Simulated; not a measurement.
# Pb3S6, PBE: a self-consistent calculation at fixed positions

Program: an electronic-structure code (development build), plane waves with its own PAW datasets. The cell is a known structure type with other elements put in, at an estimated volume. It was generated, and needn't be a real material.

## Input

Lengths are in Å, energies in eV and positions fractional. Keys for the starting density, mixing and convergence are left out.

```yaml
crystal:
  lattice:
    - [3.897871, 0.0, 0.0]
    - [-1.948935, 3.375657, 0.0]
    - [0.0, 0.0, 17.908651]
  atoms:
    - { symbol: Pb, position: [0.0, 0.0, 0.0] }
    - { symbol: Pb, position: [0.0, 0.0, 0.33333] }
    - { symbol: Pb, position: [0.66667, 0.33333, 0.66667] }
    - { symbol: S, position: [0.0, 0.0, 0.579] }
    - { symbol: S, position: [0.33333, 0.66667, 0.088] }
    - { symbol: S, position: [0.66667, 0.33333, 0.912] }
    - { symbol: S, position: [0.33333, 0.66667, 0.755] }
    - { symbol: S, position: [0.66667, 0.33333, 0.245] }
    - { symbol: S, position: [0.33333, 0.66667, 0.421] }
kpoints:
  mp_grid: { grid: [5, 5, 1], shift: [0.0, 0.0, 0.5] }
magnetization:
  spin_polarized: false
scf:
  occupations: { method: fermi_dirac, width: 0.0138 }
  lower_state_search: "off"
hamiltonian:
  pseudopotentials: { kind: paw }
  xc: pbe
basis:
  ecutwfc: 420
```

## Result

- Free energy: -41131.1849 eV per cell, -4570.1317 eV per atom (its zero depends on the PAW datasets)
- Energy extrapolated to zero smearing: -41131.1849 eV per cell
- Valence electrons: 78
- k-points at the start of the run: 5
- Spin: not polarised

Electrons near each atom are the smooth valence density's integral over a sphere (radii in Å: Pb 1.40, S 1.32). The spheres may overlap, only waves up to 11 Å⁻¹ are summed, and the values aren't ionic charges.

| Atom | Electrons |
|---|---|
| Pb 1 | 11.90 |
| Pb 2 | 11.90 |
| Pb 3 | 11.91 |
| S 4 | 5.14 |
| S 5 | 5.13 |
| S 6 | 5.13 |
| S 7 | 5.13 |
| S 8 | 5.13 |
| S 9 | 5.14 |

Long-wave Fourier components of the smooth valence density, as its integral over the cell times exp(-iG·r), in electrons:

| h k l | d, Å | Re | Im |
|---|---|---|---|
| 0 0 1 | 17.909 | 0.04 | 0.00 |
| 0 0 2 | 8.954 | -0.04 | 0.00 |
| 0 0 3 | 5.970 | 31.9 | 0.00 |
| 0 0 4 | 4.477 | -0.06 | -0.01 |
| 0 0 5 | 3.582 | 0.10 | 0.00 |
| 1 0 0 | 3.376 | 7.75 | 4.47 |
| 1 -1 0 | 3.376 | 7.75 | -4.47 |
| 0 1 0 | 3.376 | 7.75 | -4.47 |
| 1 0 1 | 3.317 | -2.78 | -9.64 |
| 1 0 -1 | 3.317 | 6.98 | 7.21 |
| 1 -1 1 | 3.317 | 6.98 | -7.21 |
| 1 -1 -1 | 3.317 | -2.78 | 9.64 |
| 0 1 1 | 3.317 | 6.98 | -7.21 |
| 0 1 -1 | 3.317 | -2.78 | 9.64 |

This state isn't known to be the ground state.
